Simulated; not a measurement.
# TlBiRb2Cl6, PBE: a self-consistent calculation at fixed positions

Program: an electronic-structure code (development build), plane waves with its own PAW datasets. The cell is a known structure type with other elements put in, at an estimated volume. It was generated, and needn't be a real material.

## Input

Lengths are in Å, energies in eV and positions fractional. Keys for the starting density, mixing and convergence are left out.

```yaml
crystal:
  lattice:
    - [0.0, 5.496373, 5.496373]
    - [5.496373, 0.0, 5.496373]
    - [5.496373, 5.496373, 0.0]
  atoms:
    - { symbol: Tl, position: [0.0, 0.0, 0.0], spin: 0.1 }
    - { symbol: Bi, position: [0.5, 0.5, 0.5], spin: 0.1 }
    - { symbol: Rb, position: [0.25, 0.25, 0.25], spin: 0.1 }
    - { symbol: Rb, position: [0.75, 0.75, 0.75], spin: 0.1 }
    - { symbol: Cl, position: [0.7477, 0.2523, 0.2523], spin: 0.1 }
    - { symbol: Cl, position: [0.2523, 0.7477, 0.2523], spin: 0.1 }
    - { symbol: Cl, position: [0.2523, 0.7477, 0.7477], spin: 0.1 }
    - { symbol: Cl, position: [0.7477, 0.2523, 0.7477], spin: 0.1 }
    - { symbol: Cl, position: [0.2523, 0.2523, 0.7477], spin: 0.1 }
    - { symbol: Cl, position: [0.7477, 0.7477, 0.2523], spin: 0.1 }
kpoints:
  mp_grid: { grid: [3, 3, 3], shift: [0.0, 0.0, 0.0] }
magnetization:
  spin_polarized: true
scf:
  occupations: { method: fermi_dirac, width: 0.056 }
hamiltonian:
  pseudopotentials: { kind: paw }
  xc: pbe
basis:
  ecutwfc: 420
total_charge: -1.0
```

## Result

- Free energy: -36859.4634 eV per cell, -3685.9463 eV per atom (its zero depends on the PAW datasets)
- Energy extrapolated to zero smearing: -36859.4494 eV per cell
- Valence electrons: 89
- k-points at the start of the run: 4
- Spin: collinear, with every site's spin moment under 0.01 μB

Electrons near each atom are the smooth valence density's integral over a sphere (radii in Å: Tl 1.40, Bi 1.40, Rb 1.40, Cl 1.28). The spheres may overlap, only waves up to 11 Å⁻¹ are summed, and the values aren't ionic charges.

| Atom | Electrons |
|---|---|
| Tl 1 | 11.37 |
| Bi 2 | 12.77 |
| Rb 3 | 7.42 |
| Rb 4 | 7.42 |
| Cl 5 | 6.24 |
| Cl 6 | 6.24 |
| Cl 7 | 6.24 |
| Cl 8 | 6.24 |
| Cl 9 | 6.24 |
| Cl 10 | 6.24 |

Long-wave Fourier components of the smooth valence density, as its integral over the cell times exp(-iG·r), in electrons:

| h k l | d, Å | Re | Im |
|---|---|---|---|
| 0 0 1 | 6.347 | -2.07 | 0.00 |
| 0 1 0 | 6.347 | -2.07 | 0.00 |
| 1 0 0 | 6.347 | -2.07 | 0.00 |
| 1 1 1 | 6.347 | -2.07 | 0.00 |
| 0 1 1 | 5.496 | 20.7 | 0.00 |
| 1 0 1 | 5.496 | 20.7 | 0.00 |
| 1 1 0 | 5.496 | 20.7 | 0.00 |
| 0 1 -1 | 3.886 | 19.9 | 0.00 |
| 1 0 -1 | 3.886 | 19.9 | 0.00 |
| 1 1 2 | 3.886 | 19.9 | 0.00 |
| 1 2 1 | 3.886 | 19.9 | 0.00 |
| 1 -1 0 | 3.886 | 19.9 | 0.00 |
| 2 1 1 | 3.886 | 19.9 | 0.00 |
| 0 1 2 | 3.314 | -0.89 | 0.00 |

This state isn't known to be the ground state.
